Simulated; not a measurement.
# Al4O4Cl4, r2SCAN: a self-consistent calculation at fixed positions

Program: an electronic-structure code (development build), plane waves with its own PAW datasets. The cell is a slab in vacuum. It was generated, and needn't be a real material.

## Input

Lengths are in Å, energies in eV and positions fractional. Keys for the starting density, mixing and convergence are left out.

```yaml
crystal:
  lattice:
    - [3.753675, 0.0, 0.0]
    - [0.071283, -3.627943, 0.0]
    - [0.0, 0.0, 27.635053]
  atoms:
    - { symbol: Al, position: [0.609454, 0.918701, 0.159287] }
    - { symbol: Al, position: [0.748602, 0.758397, 0.436204] }
    - { symbol: Al, position: [0.034999, 0.401703, 0.124096] }
    - { symbol: Al, position: [0.177488, 0.306408, 0.409171] }
    - { symbol: O, position: [0.084883, 0.923916, 0.122269] }
    - { symbol: O, position: [0.193714, 0.832407, 0.400153] }
    - { symbol: O, position: [0.576604, 0.407765, 0.150994] }
    - { symbol: O, position: [0.677598, 0.307645, 0.434477] }
    - { symbol: Cl, position: [0.126904, 0.894066, 0.229781] }
    - { symbol: Cl, position: [0.251805, 0.776847, 0.505844] }
    - { symbol: Cl, position: [0.526988, 0.504593, 0.052527] }
    - { symbol: Cl, position: [0.718074, 0.268958, 0.33131] }
kpoints:
  mp_grid: { grid: [5, 5, 1], shift: [0.5, 0.5, 0.0] }
magnetization:
  spin_polarized: false
scf:
  occupations: { method: gaussian, width: 0.0192 }
  lower_state_search: "off"
hamiltonian:
  pseudopotentials: { kind: paw }
  xc: r2scan
basis:
  ecutwfc: 500
```

## Result

- Free energy: -8782.7663 eV per cell, -731.8972 eV per atom (its zero depends on the PAW datasets)
- Energy extrapolated to zero smearing: -8782.7663 eV per cell
- Valence electrons: 64
- k-points at the start of the run: 13
- Spin: not polarised

Electrons near each atom are the smooth valence density's integral over a sphere (radii in Å: Al 1.40, O 0.95, Cl 1.28). The spheres may overlap, only waves up to 11 Å⁻¹ are summed, and the values aren't ionic charges.

| Atom | Electrons |
|---|---|
| Al 1 | 2.84 |
| Al 2 | 3.21 |
| Al 3 | 3.20 |
| Al 4 | 3.13 |
| O 5 | 5.85 |
| O 6 | 5.84 |
| O 7 | 5.91 |
| O 8 | 5.92 |
| Cl 9 | 6.15 |
| Cl 10 | 6.17 |
| Cl 11 | 6.17 |
| Cl 12 | 6.14 |

Long-wave Fourier components of the smooth valence density, as the integral over the cell of the density times exp(-iG·r), in electrons:

| h k l | d, Å | Re | Im |
|---|---|---|---|
| 0 0 1 | 27.635 | -6.84 | -37.1 |
| 0 0 2 | 13.818 | 8.06 | -2.84 |
| 0 0 3 | 9.212 | -12.7 | -22.0 |
| 0 0 4 | 6.909 | -9.61 | 7.44 |
| 0 0 5 | 5.527 | -0.38 | 0.38 |
| 0 0 6 | 4.606 | -1.05 | 1.26 |
| 0 0 7 | 3.948 | 3.57 | 2.50 |
| 1 0 0 | 3.753 | -2.31 | -2.52 |
| 1 0 1 | 3.719 | -1.82 | 1.19 |
| 1 0 -1 | 3.719 | -2.78 | 2.52 |
| 0 1 0 | 3.628 | 0.01 | 1.95 |
| 1 0 2 | 3.622 | -8.20 | -0.98 |
| 1 0 -2 | 3.622 | -1.82 | -3.38 |
| 0 1 1 | 3.597 | -4.86 | -2.96 |

This state isn't known to be the ground state.
